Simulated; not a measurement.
# SbKS2, r2SCAN: a self-consistent calculation at fixed positions

Program: an electronic-structure code (development build), plane waves with its own PAW datasets. The cell is a slab in vacuum. It was generated, and needn't be a real material.

## Input

Lengths are in Å, energies in eV and positions fractional. Keys for the starting density, mixing and convergence are left out.

```yaml
crystal:
  lattice:
    - [4.027478, 0.0, 0.0]
    - [2.252821, -3.721946, 0.0]
    - [0.0, 0.0, 18.600259]
  atoms:
    - { symbol: Sb, position: [0.146556, 0.234729, 0.346591] }
    - { symbol: K, position: [0.872138, 0.964694, 0.152774] }
    - { symbol: S, position: [0.206132, 0.213633, 0.051496] }
    - { symbol: S, position: [0.504234, 0.629634, 0.279476] }
kpoints:
  mp_grid: { grid: [5, 5, 1], shift: [0.0, 0.0, 0.0] }
magnetization:
  spin_polarized: false
scf:
  occupations: { method: fermi_dirac }
  lower_state_search: "off"
hamiltonian:
  pseudopotentials: { kind: paw }
  xc: r2scan
basis:
  ecutwfc: 500
```

## Result

- Free energy: -9852.3924 eV per cell, -2463.0981 eV per atom (its zero depends on the PAW datasets)
- Energy extrapolated to zero smearing: -9852.2931 eV per cell
- Valence electrons: 36
- k-points at the start of the run: 13
- Spin: not polarised

Electrons near each atom are the smooth valence density's integral over a sphere (radii in Å: Sb 1.40, K 1.40, S 1.32). The spheres may overlap, only waves up to 11 Å⁻¹ are summed, and the values aren't ionic charges.

| Atom | Electrons |
|---|---|
| Sb 1 | 12.90 |
| K 2 | 7.88 |
| S 3 | 4.93 |
| S 4 | 5.23 |

Long-wave Fourier components of the smooth valence density, as its integral over the cell times exp(-iG·r), in electrons:

| h k l | d, Å | Re | Im |
|---|---|---|---|
| 0 0 1 | 18.600 | 1.25 | -26.9 |
| 0 0 2 | 9.300 | -8.33 | 3.98 |
| 0 0 3 | 6.200 | 10.6 | -5.02 |
| 0 0 4 | 4.650 | -9.62 | -10.2 |
| 0 1 0 | 3.722 | 5.19 | -9.83 |
| 0 0 5 | 3.720 | -3.64 | 10.6 |
| 0 1 1 | 3.650 | -1.99 | -0.52 |
| 0 1 -1 | 3.650 | 9.78 | 6.36 |
| 1 1 0 | 3.635 | -5.12 | -6.04 |
| 1 1 1 | 3.568 | -1.76 | 7.98 |
| 1 1 -1 | 3.568 | 7.17 | 3.26 |
| 0 1 2 | 3.455 | 7.99 | -7.25 |
| 0 1 -2 | 3.455 | -7.18 | 3.86 |
| 1 0 0 | 3.446 | 7.48 | -6.76 |

This state isn't known to be the ground state.
